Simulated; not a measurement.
# SCo2Sn, PBE with spin-orbit coupling: a self-consistent calculation at fixed positions

Program: an electronic-structure code (development build), plane waves with its own PAW datasets. The cell is a known structure type with other elements put in, at an estimated volume, with no exact symmetry. It was generated, and needn't be a real material.

## Input

Lengths are in Å, energies in eV and positions fractional. Keys for the starting density, mixing and convergence are left out.

```yaml
crystal:
  lattice:
    - [0.042056, 3.119786, 3.099794]
    - [3.079791, 0.048027, 3.093823]
    - [3.084751, 3.118775, 0.043067]
  atoms:
    - { symbol: S, position: [0.99138, 0.049961, 0.977375] }
    - { symbol: Co, position: [0.258037, 0.257115, 0.232239], spin: 1.87, spin_axis: [-0.04953, 0.94849, -0.31293] }
    - { symbol: Co, position: [0.759501, 0.829283, 0.682399], spin: 1.87, spin_axis: [0.79999, 0.22525, 0.55612] }
    - { symbol: Sn, position: [0.50655, 0.499505, 0.43264] }
kpoints:
  mp_grid: { grid: [5, 5, 5], shift: [0.0, 0.0, 0.5] }
magnetization:
  noncollinear: true
  spin_orbit: true
scf:
  occupations: { method: fermi_dirac }
hamiltonian:
  pseudopotentials: { kind: paw_fr }
  xc: pbe
basis:
  ecutwfc: 420
```

## Result

The moments were held by a constraint that the input above leaves out: spin_locking {"lock_directions": true}.

- Free energy: -17179.3933 eV per cell, -4294.8483 eV per atom (its zero depends on the PAW datasets)
- Energy extrapolated to zero smearing: -17179.3063 eV per cell
- Valence electrons: 54
- k-points at the start of the run: 125
- Spin: spinor wavefunctions
- Total spin moment of the cell: about (0.6, 1.2, 0.1) μB

Electrons near each atom are the smooth valence density's integral over a sphere (radii in Å: S 1.32, Co 1.39, Sn 1.40). The spheres may overlap, only waves up to 11 Å⁻¹ are summed, and the values aren't ionic charges. The spin moments are the program's own, under a smooth weight round each atom that overlaps its neighbours', so an atom can show some of a neighbour's spin and they needn't add up to the total.

| Atom | Electrons | Spin moment (x, y, z), μB |
|---|---|---|
| S 1 | 5.27 | 0.02, 0.05, 0.01 |
| Co 2 | 16.59 | -0.05, 0.94, -0.31 |
| Co 3 | 16.67 | 0.65, 0.18, 0.45 |
| Sn 4 | 12.59 | -0.01, -0.01, 0.00 |

Long-wave Fourier components of the smooth valence density, as its integral over the cell times exp(-iG·r), in electrons:

| h k l | d, Å | Re | Im |
|---|---|---|---|
| 1 1 1 | 3.604 | -7.45 | -3.80 |
| 1 0 0 | 3.539 | -5.89 | 0.56 |
| 0 0 1 | 3.538 | -9.35 | -4.46 |
| 0 1 0 | 3.531 | -0.24 | -2.67 |
| 1 0 1 | 3.095 | -14.3 | -1.70 |
| 1 1 0 | 3.075 | -12.6 | 7.01 |
| 0 1 1 | 3.061 | -15.3 | 3.09 |
| 2 1 1 | 2.199 | 27.2 | -0.45 |
| 1 1 2 | 2.193 | 25.4 | 8.56 |
| 1 2 1 | 2.182 | 25.0 | -4.66 |
| 0 1 -1 | 2.164 | 22.5 | -12.6 |
| 1 -1 0 | 2.160 | 26.2 | 4.41 |
| 1 0 -1 | 2.156 | 25.3 | -9.08 |
| 2 1 2 | 1.881 | -4.26 | -3.46 |
